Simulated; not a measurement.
# Ca2Sc2Si2O10, PBEsol: a self-consistent calculation at fixed positions

Program: an electronic-structure code (development build), plane waves with its own PAW datasets. The cell is a known structure type with other elements put in, at an estimated volume. It was generated, and needn't be a real material.

## Input

Lengths are in Å, energies in eV and positions fractional. Keys for the starting density, mixing and convergence are left out.

```yaml
crystal:
  lattice:
    - [3.379226, 4.496159, 0.0]
    - [3.379226, -4.496159, 0.0]
    - [2.933765, 0.0, -6.664342]
  atoms:
    - { symbol: Ca, position: [0.1678, 0.8322, 0.25] }
    - { symbol: Ca, position: [0.8322, 0.1678, 0.75] }
    - { symbol: Sc, position: [0.5, 0.5, 0.0] }
    - { symbol: Sc, position: [0.5, 0.5, 0.5] }
    - { symbol: Si, position: [0.1828, 0.8172, 0.75] }
    - { symbol: Si, position: [0.8172, 0.1828, 0.25] }
    - { symbol: O, position: [0.5727, 0.4273, 0.75] }
    - { symbol: O, position: [0.4273, 0.5727, 0.25] }
    - { symbol: O, position: [0.2508, 0.1192, 0.5887] }
    - { symbol: O, position: [0.8808, 0.7492, 0.9113] }
    - { symbol: O, position: [0.7492, 0.8808, 0.4113] }
    - { symbol: O, position: [0.1192, 0.2508, 0.0887] }
    - { symbol: O, position: [0.3927, 0.8143, 0.8813] }
    - { symbol: O, position: [0.1857, 0.6073, 0.6187] }
    - { symbol: O, position: [0.6073, 0.1857, 0.1187] }
    - { symbol: O, position: [0.8143, 0.3927, 0.3813] }
kpoints:
  mp_grid: { grid: [4, 4, 3], shift: [0.0, 0.0, 0.0] }
magnetization:
  spin_polarized: false
scf:
  occupations: { method: cold, width: 0.0626 }
  lower_state_search: "off"
hamiltonian:
  pseudopotentials: { kind: paw }
  xc: pbesol
basis:
  ecutwfc: 420
```

## Result

- Free energy: -14681.6421 eV per cell, -917.6026 eV per atom (its zero depends on the PAW datasets)
- Energy extrapolated to zero smearing: -14681.6418 eV per cell
- Valence electrons: 110
- k-points at the start of the run: 17
- Spin: not polarised

Electrons near each atom are the smooth valence density's integral over a sphere (radii in Å: Ca 1.40, Sc 1.40, Si 1.40, O 0.95). The spheres may overlap, only waves up to 11 Å⁻¹ are summed, and the values aren't ionic charges.

| Atom | Electrons |
|---|---|
| Ca 1 | 8.44 |
| Ca 2 | 8.44 |
| Sc 3 | 10.56 |
| Sc 4 | 10.56 |
| Si 5 | 6.23 |
| Si 6 | 6.23 |
| O 7 | 5.64 |
| O 8 | 5.64 |
| O 9 | 5.74 |
| O 10 | 5.74 |
| O 11 | 5.74 |
| O 12 | 5.74 |
| O 13 | 5.76 |
| O 14 | 5.76 |
| O 15 | 5.76 |
| O 16 | 5.76 |

Long-wave Fourier components of the smooth valence density, as its integral over the cell times exp(-iG·r), in electrons:

| h k l | d, Å | Re | Im |
|---|---|---|---|
| 0 1 0 | 5.096 | -14.0 | 0.00 |
| 1 0 0 | 5.096 | -14.0 | 0.00 |
| 0 1 1 | 4.910 | 3.26 | 0.00 |
| 1 0 1 | 4.910 | -3.26 | 0.00 |
| 1 -1 0 | 4.496 | 8.38 | 0.00 |
| 1 -1 1 | 3.727 | 0.35 | 0.00 |
| 1 -1 -1 | 3.727 | -0.35 | 0.00 |
| 0 1 -1 | 3.523 | 1.51 | 0.00 |
| 1 0 -1 | 3.523 | -1.51 | 0.00 |
| 0 1 2 | 3.343 | -26.7 | 0.00 |
| 1 0 2 | 3.343 | -26.7 | 0.00 |
| 0 0 2 | 3.332 | -0.61 | 0.00 |
| 1 1 0 | 3.093 | 27.9 | 0.00 |
| 1 1 2 | 2.931 | -8.80 | 0.00 |

This state isn't known to be the ground state.
